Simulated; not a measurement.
# Te6I4, r2SCAN: a self-consistent calculation at fixed positions

Program: an electronic-structure code (development build), plane waves with its own PAW datasets. The cell is a known structure type with other elements put in, at an estimated volume. It was generated, and needn't be a real material.

## Input

Lengths are in Å, energies in eV and positions fractional. Keys for the starting density, mixing and convergence are left out.

```yaml
crystal:
  lattice:
    - [4.53308, 0.0, 0.0]
    - [-2.26654, 3.925763, 0.0]
    - [0.0, -2.617172, 19.209628]
  atoms:
    - { symbol: Te, position: [0.145, 0.29, 0.435] }
    - { symbol: Te, position: [0.855, 0.71, 0.565] }
    - { symbol: I, position: [0.347, 0.694, 0.041] }
    - { symbol: I, position: [0.653, 0.306, 0.959] }
    - { symbol: Te, position: [0.042, 0.084, 0.126] }
    - { symbol: Te, position: [0.958, 0.916, 0.874] }
    - { symbol: I, position: [0.45, 0.9, 0.35] }
    - { symbol: I, position: [0.55, 0.1, 0.65] }
    - { symbol: Te, position: [0.241, 0.482, 0.723] }
    - { symbol: Te, position: [0.759, 0.518, 0.277] }
kpoints:
  mp_grid: { grid: [5, 5, 1], shift: [0.0, 0.5, 0.0] }
magnetization:
  spin_polarized: false
scf:
  occupations: { method: fermi_dirac }
  lower_state_search: "off"
hamiltonian:
  pseudopotentials: { kind: paw }
  xc: r2scan
basis:
  ecutwfc: 500
```

## Result

- Free energy: -72073.3185 eV per cell, -7207.3319 eV per atom (its zero depends on the PAW datasets)
- Energy extrapolated to zero smearing: -72073.2031 eV per cell
- Valence electrons: 164
- k-points at the start of the run: 9
- Spin: not polarised

Electrons near each atom are the smooth valence density's integral over a sphere (radii in Å: Te 1.40, I 1.40). The spheres may overlap, only waves up to 11 Å⁻¹ are summed, and the values aren't ionic charges.

| Atom | Electrons |
|---|---|
| Te 1 | 13.96 |
| Te 2 | 13.96 |
| I 3 | 15.02 |
| I 4 | 15.02 |
| Te 5 | 13.95 |
| Te 6 | 13.95 |
| I 7 | 14.99 |
| I 8 | 14.99 |
| Te 9 | 13.99 |
| Te 10 | 13.99 |

Long-wave Fourier components of the smooth valence density, as its integral over the cell times exp(-iG·r), in electrons:

| h k l | d, Å | Re | Im |
|---|---|---|---|
| 0 0 1 | 19.210 | 0.61 | 0.00 |
| 0 0 2 | 9.605 | 9.76 | 0.00 |
| 0 0 3 | 6.403 | 33.2 | 0.00 |
| 0 0 4 | 4.802 | -15.0 | 0.00 |
| 1 0 0 | 3.917 | 0.27 | 0.00 |
| 1 -1 0 | 3.917 | 0.27 | 0.00 |
| 0 1 -1 | 3.917 | 0.27 | 0.00 |
| 0 1 0 | 3.890 | 2.58 | 0.00 |
| 1 0 -1 | 3.890 | 2.59 | 0.00 |
| 1 -1 1 | 3.890 | 2.59 | 0.00 |
| 0 0 5 | 3.842 | -15.2 | 0.00 |
| 0 1 -2 | 3.788 | 2.39 | 0.00 |
| 1 0 1 | 3.788 | 2.38 | 0.00 |
| 1 -1 -1 | 3.788 | 2.38 | 0.00 |

This state isn't known to be the ground state.
